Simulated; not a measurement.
# PbGeS4Li2, PBE: a self-consistent calculation at fixed positions

Program: an electronic-structure code (development build), plane waves with its own PAW datasets. The cell is strained, with displaced atoms. It was generated, and needn't be a real material.

## Input

Lengths are in Å, energies in eV and positions fractional. Keys for the starting density, mixing and convergence are left out.

```yaml
crystal:
  lattice:
    - [-3.314309, 3.296446, 3.941766]
    - [3.294859, -3.266849, 3.900543]
    - [3.280482, 3.233022, -3.916891]
  atoms:
    - { symbol: Pb, position: [0.970595, 0.961519, 0.970806] }
    - { symbol: Ge, position: [0.448595, 0.472422, 0.919061] }
    - { symbol: S, position: [0.394167, 0.424123, 0.537792] }
    - { symbol: S, position: [0.518525, 0.137647, 0.008245] }
    - { symbol: S, position: [0.871953, 0.85071, 0.389855] }
    - { symbol: S, position: [0.201715, 0.547031, 0.07694] }
    - { symbol: Li, position: [0.763054, 0.18838, 0.498218] }
    - { symbol: Li, position: [0.240186, 0.710014, 0.460234] }
kpoints:
  mp_grid: { grid: [4, 4, 4], shift: [0.5, 0.0, 0.5] }
magnetization:
  spin_polarized: false
scf:
  occupations: { method: fermi_dirac }
  lower_state_search: "off"
hamiltonian:
  pseudopotentials: { kind: paw }
  xc: pbe
basis:
  ecutwfc: 420
```

## Result

- Free energy: -20223.6933 eV per cell, -2527.9617 eV per atom (its zero depends on the PAW datasets)
- Energy extrapolated to zero smearing: -20223.6933 eV per cell
- Valence electrons: 58
- k-points at the start of the run: 32
- Spin: not polarised

Electrons near each atom are the smooth valence density's integral over a sphere (radii in Å: Pb 1.40, Ge 1.40, S 1.32, Li 1.40). The spheres may overlap, only waves up to 11 Å⁻¹ are summed, and the values aren't ionic charges.

| Atom | Electrons |
|---|---|
| Pb 1 | 11.77 |
| Ge 2 | 13.37 |
| S 3 | 5.49 |
| S 4 | 5.27 |
| S 5 | 5.30 |
| S 6 | 5.50 |
| Li 7 | 2.76 |
| Li 8 | 3.37 |

Long-wave Fourier components of the smooth valence density, as its integral over the cell times exp(-iG·r), in electrons:

| h k l | d, Å | Re | Im |
|---|---|---|---|
| 1 0 -1 | 5.051 | -3.82 | 2.34 |
| 1 0 0 | 5.036 | -3.91 | -5.12 |
| 0 1 0 | 5.026 | -3.63 | 0.16 |
| 0 1 -1 | 4.999 | -3.67 | 1.97 |
| 1 -1 0 | 4.657 | 20.4 | 3.44 |
| 0 0 1 | 4.609 | 16.3 | 2.86 |
| 1 1 -1 | 3.921 | 9.05 | 0.80 |
| 1 -1 -1 | 3.288 | 10.9 | -6.98 |
| 1 -1 1 | 3.264 | 11.2 | 5.98 |
| 2 0 -1 | 3.013 | 20.3 | -5.60 |
| 1 1 0 | 2.989 | 17.9 | 18.6 |
| 0 2 -1 | 2.986 | 20.0 | -5.40 |
| 1 1 -2 | 2.984 | 17.6 | 3.02 |
| 2 -1 -1 | 2.767 | -1.06 | 5.57 |

This state isn't known to be the ground state.
